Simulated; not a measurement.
# Zr2Cu4, r2SCAN: a self-consistent calculation at fixed positions

Program: an electronic-structure code (development build), plane waves with its own PAW datasets. The cell is a known structure type with other elements put in, then strained and with its atoms displaced. It was generated, and needn't be a real material.

## Input

Lengths are in Å, energies in eV and positions fractional. Keys for the starting density, mixing and convergence are left out.

```yaml
crystal:
  lattice:
    - [0.052933, 3.625168, 3.600315]
    - [3.653712, 0.087983, 3.565265]
    - [3.652719, 3.589125, 0.088976]
  atoms:
    - { symbol: Zr, position: [0.046833, 0.990722, 0.995181] }
    - { symbol: Zr, position: [0.201665, 0.293107, 0.256595] }
    - { symbol: Cu, position: [0.606809, 0.646503, 0.623066] }
    - { symbol: Cu, position: [0.113345, 0.617349, 0.615648] }
    - { symbol: Cu, position: [0.680052, 0.608765, 0.104432] }
    - { symbol: Cu, position: [0.604603, 0.116985, 0.654066] }
kpoints:
  mp_grid: { grid: [4, 5, 5], shift: [0.5, 0.0, 0.0] }
magnetization:
  spin_polarized: false
scf:
  occupations: { method: fermi_dirac }
  lower_state_search: "off"
hamiltonian:
  pseudopotentials: { kind: paw }
  xc: r2scan
basis:
  ecutwfc: 500
```

## Result

- Free energy: -34915.0164 eV per cell, -5819.1694 eV per atom (its zero depends on the PAW datasets)
- Energy extrapolated to zero smearing: -34914.9254 eV per cell
- Valence electrons: 100
- k-points at the start of the run: 50
- Spin: not polarised

Electrons near each atom are the smooth valence density's integral over a sphere (radii in Å: Zr 1.40, Cu 1.40). The spheres may overlap, only waves up to 11 Å⁻¹ are summed, and the values aren't ionic charges.

| Atom | Electrons |
|---|---|
| Zr 1 | 10.05 |
| Zr 2 | 10.04 |
| Cu 3 | 18.81 |
| Cu 4 | 18.86 |
| Cu 5 | 18.88 |
| Cu 6 | 18.82 |

Long-wave Fourier components of the smooth valence density, as its integral over the cell times exp(-iG·r), in electrons:

| h k l | d, Å | Re | Im |
|---|---|---|---|
| 1 1 1 | 4.218 | -14.2 | -17.4 |
| 1 0 0 | 4.136 | -10.3 | 14.4 |
| 0 1 0 | 4.080 | -16.8 | 16.2 |
| 0 0 1 | 4.078 | -12.6 | 18.1 |
| 0 1 1 | 3.626 | -1.45 | 2.54 |
| 1 0 1 | 3.561 | 2.45 | -4.09 |
| 1 1 0 | 3.536 | -8.98 | -1.80 |
| 1 1 2 | 2.559 | 8.77 | -0.60 |
| 2 1 1 | 2.554 | 7.68 | -10.0 |
| 1 2 1 | 2.550 | 8.95 | 2.19 |
| 1 -1 0 | 2.523 | 6.56 | -2.94 |
| 1 0 -1 | 2.513 | 9.53 | 11.4 |
| 0 1 -1 | 2.467 | 9.03 | -5.68 |
| 1 2 2 | 2.203 | 16.2 | -25.2 |

This state isn't known to be the ground state.
